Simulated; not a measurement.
# Ir2Mo2Nd2P2Cl2, a composed functional: a self-consistent calculation at fixed positions

Program: an electronic-structure code (development build), plane waves with its own PAW datasets. The cell is a stack of two films. It was generated, and needn't be a real material.

## Input

Lengths are in Å, energies in eV and positions fractional. Keys for the starting density, mixing and convergence are left out.

```yaml
crystal:
  lattice:
    - [4.569206, 0.003223, 0.026881]
    - [0.003089, 4.301828, -0.014895]
    - [0.060848, -0.035182, 10.281334]
  atoms:
    - { symbol: Ir, position: [0.870972, 0.010278, 0.211192] }
    - { symbol: Ir, position: [0.522286, 0.512481, 0.217864] }
    - { symbol: Mo, position: [0.351808, 0.014518, 0.075763] }
    - { symbol: Mo, position: [0.029352, 0.529728, 0.077013] }
    - { symbol: Nd, position: [0.876409, 0.41359, 0.736013] }
    - { symbol: Nd, position: [0.356098, 0.93996, 0.520746] }
    - { symbol: P, position: [0.835494, 0.911181, 0.624601] }
    - { symbol: P, position: [0.370632, 0.432979, 0.620394] }
    - { symbol: Cl, position: [0.883501, 0.448479, 0.399646] }
    - { symbol: Cl, position: [0.367554, 0.921713, 0.847255] }
kpoints:
  mp_grid: { grid: [4, 4, 2], shift: [0.5, 0.0, 0.0] }
magnetization:
  spin_polarized: false
scf:
  occupations: { method: cold, width: 0.0608 }
  lower_state_search: "off"
hamiltonian:
  pseudopotentials: { kind: paw }
  xc: { exchange: { slater: 0.87, rpbe: 0.13 }, correlation: vwn5 }
basis:
  ecutwfc: 420
```

## Result

- Free energy: -51078.8915 eV per cell, -5107.8891 eV per atom (its zero depends on the PAW datasets)
- Energy extrapolated to zero smearing: -51078.8816 eV per cell
- Valence electrons: 114
- k-points at the start of the run: 16
- Spin: not polarised

Electrons near each atom are the smooth valence density's integral over a sphere (radii in Å: Ir 1.40, Mo 1.40, Nd 1.40, P 1.39, Cl 1.28). The spheres may overlap, only waves up to 11 Å⁻¹ are summed, and the values aren't ionic charges.

| Atom | Electrons |
|---|---|
| Ir 1 | 16.00 |
| Ir 2 | 15.97 |
| Mo 3 | 12.79 |
| Mo 4 | 12.72 |
| Nd 5 | 11.96 |
| Nd 6 | 12.06 |
| P 7 | 5.10 |
| P 8 | 5.15 |
| Cl 9 | 6.18 |
| Cl 10 | 6.23 |

Long-wave Fourier components of the smooth valence density, as its integral over the cell times exp(-iG·r), in electrons:

| h k l | d, Å | Re | Im |
|---|---|---|---|
| 0 0 1 | 10.281 | 8.39 | -21.2 |
| 0 0 2 | 5.140 | -12.6 | -32.2 |
| 1 0 0 | 4.569 | 0.81 | 0.19 |
| 0 1 0 | 4.302 | 0.32 | 0.92 |
| 1 0 1 | 4.194 | 8.85 | -2.07 |
| 1 0 -1 | 4.157 | -1.53 | -7.21 |
| 0 1 -1 | 3.978 | -2.37 | 0.64 |
| 0 1 1 | 3.959 | 1.18 | -0.03 |
| 1 0 2 | 3.435 | -5.65 | -24.0 |
| 0 0 3 | 3.427 | -16.2 | -3.57 |
| 1 0 -2 | 3.395 | -0.29 | -21.5 |
| 0 1 -2 | 3.310 | 10.5 | 7.21 |
| 0 1 2 | 3.288 | 11.2 | 3.83 |
| 1 1 0 | 3.134 | -0.89 | -14.4 |

This state isn't known to be the ground state.
